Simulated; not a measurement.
# Sn4Ni4Y4, a composed functional +U: a self-consistent calculation at fixed positions

Program: an electronic-structure code (development build), plane waves with its own PAW datasets. The cell is a slab in vacuum. It was generated, and needn't be a real material.

## Input

Lengths are in Å, energies in eV and positions fractional. Keys for the starting density, mixing and convergence are left out.

```yaml
crystal:
  lattice:
    - [7.730266, 0.0, 0.0]
    - [-0.069732, 7.132383, 0.0]
    - [0.0, 0.0, 19.54392541]
  atoms:
    - { symbol: Sn, position: [0.395894, 0.301386, 0.44416865], spin: 0.0 }
    - { symbol: Sn, position: [0.877871, 0.202219, 0.55742316], spin: 0.0 }
    - { symbol: Sn, position: [0.084359, 0.813843, 0.43491775], spin: 0.0 }
    - { symbol: Sn, position: [0.600987, 0.694461, 0.5650394], spin: 0.0 }
    - { symbol: Ni, position: [0.062428, 0.201274, 0.44351394], spin: 2.0 }
    - { symbol: Ni, position: [0.58208, 0.31557, 0.55529045], spin: -2.0 }
    - { symbol: Ni, position: [0.398067, 0.697274, 0.43523316], spin: 2.0 }
    - { symbol: Ni, position: [0.891019, 0.786272, 0.56228078], spin: -2.0 }
    - { symbol: "Y", position: [0.697635, 0.993714, 0.43860153], spin: 0.0 }
    - { symbol: "Y", position: [0.19288, 0.490746, 0.55557846], spin: 0.0 }
    - { symbol: "Y", position: [0.791796, 0.495424, 0.44472641], spin: 0.0 }
    - { symbol: "Y", position: [0.301424, 0.016256, 0.56508225], spin: 0.0 }
kpoints:
  mp_grid: { grid: [3, 3, 1], shift: [0.0, 0.0, 0.0] }
magnetization:
  spin_polarized: true
scf:
  occupations: { method: fermi_dirac }
hamiltonian:
  pseudopotentials: { kind: paw }
  xc: { exchange: { rpbe: 0.47, pbe: 0.53 }, correlation: pbe }
  hubbard:
    projectors: all-electron-ortho-atomic
    sites: [{ species: Ni, l: d, u_eff: 5.09 }]
efield:
  axis: 3
  dipole_correction: true
  amplitude: 0.019
basis:
  ecutwfc: 420
```

## Result

- Free energy: -62879.2520 eV per cell, -5239.9377 eV per atom (its zero depends on the PAW datasets)
- Energy extrapolated to zero smearing: -62879.0736 eV per cell
- Valence electrons: 172
- k-points at the start of the run: 5
- Spin: collinear
- Total spin moment of the cell: about 0.3 μB

Electrons near each atom are the smooth valence density's integral over a sphere (radii in Å: Sn 1.40, Ni 1.38, Y 1.40). The spheres may overlap, only waves up to 11 Å⁻¹ are summed, and the values aren't ionic charges. The spin moments are the program's own, from other spheres that don't overlap.

| Atom | Electrons | Spin moment, μB |
|---|---|---|
| Sn 1 | 12.35 | 0.00 |
| Sn 2 | 12.38 | 0.00 |
| Sn 3 | 12.27 | -0.01 |
| Sn 4 | 12.37 | 0.00 |
| Ni 5 | 17.34 | 0.97 |
| Ni 6 | 17.48 | -0.93 |
| Ni 7 | 17.23 | 0.98 |
| Ni 8 | 17.36 | -0.95 |
| Y 9 | 8.79 | 0.01 |
| Y 10 | 8.80 | 0.03 |
| Y 11 | 8.83 | 0.02 |
| Y 12 | 8.74 | 0.04 |

Long-wave Fourier components of the smooth valence density, as its integral over the cell times exp(-iG·r), in electrons:

| h k l | d, Å | Re | Im |
|---|---|---|---|
| 0 0 1 | 19.544 | -158 | -0.02 |
| 0 0 2 | 9.772 | 119 | 0.05 |
| 1 0 0 | 7.730 | -0.02 | 5.00 |
| 1 0 1 | 7.188 | -12.0 | -6.30 |
| 1 0 -1 | 7.188 | 11.8 | -3.17 |
| 0 1 0 | 7.132 | -3.15 | -1.11 |
| 0 1 1 | 6.700 | 3.58 | 0.76 |
| 0 1 -1 | 6.700 | 2.87 | 3.30 |
| 0 0 3 | 6.515 | -65.2 | -0.07 |
| 1 0 2 | 6.062 | 22.2 | 6.83 |
| 1 0 -2 | 6.062 | -21.4 | 1.17 |
| 0 1 2 | 5.761 | -3.89 | -2.05 |
| 0 1 -2 | 5.761 | -2.83 | -6.74 |
| 1 -1 0 | 5.268 | 20.4 | 0.51 |

This state isn't known to be the ground state.
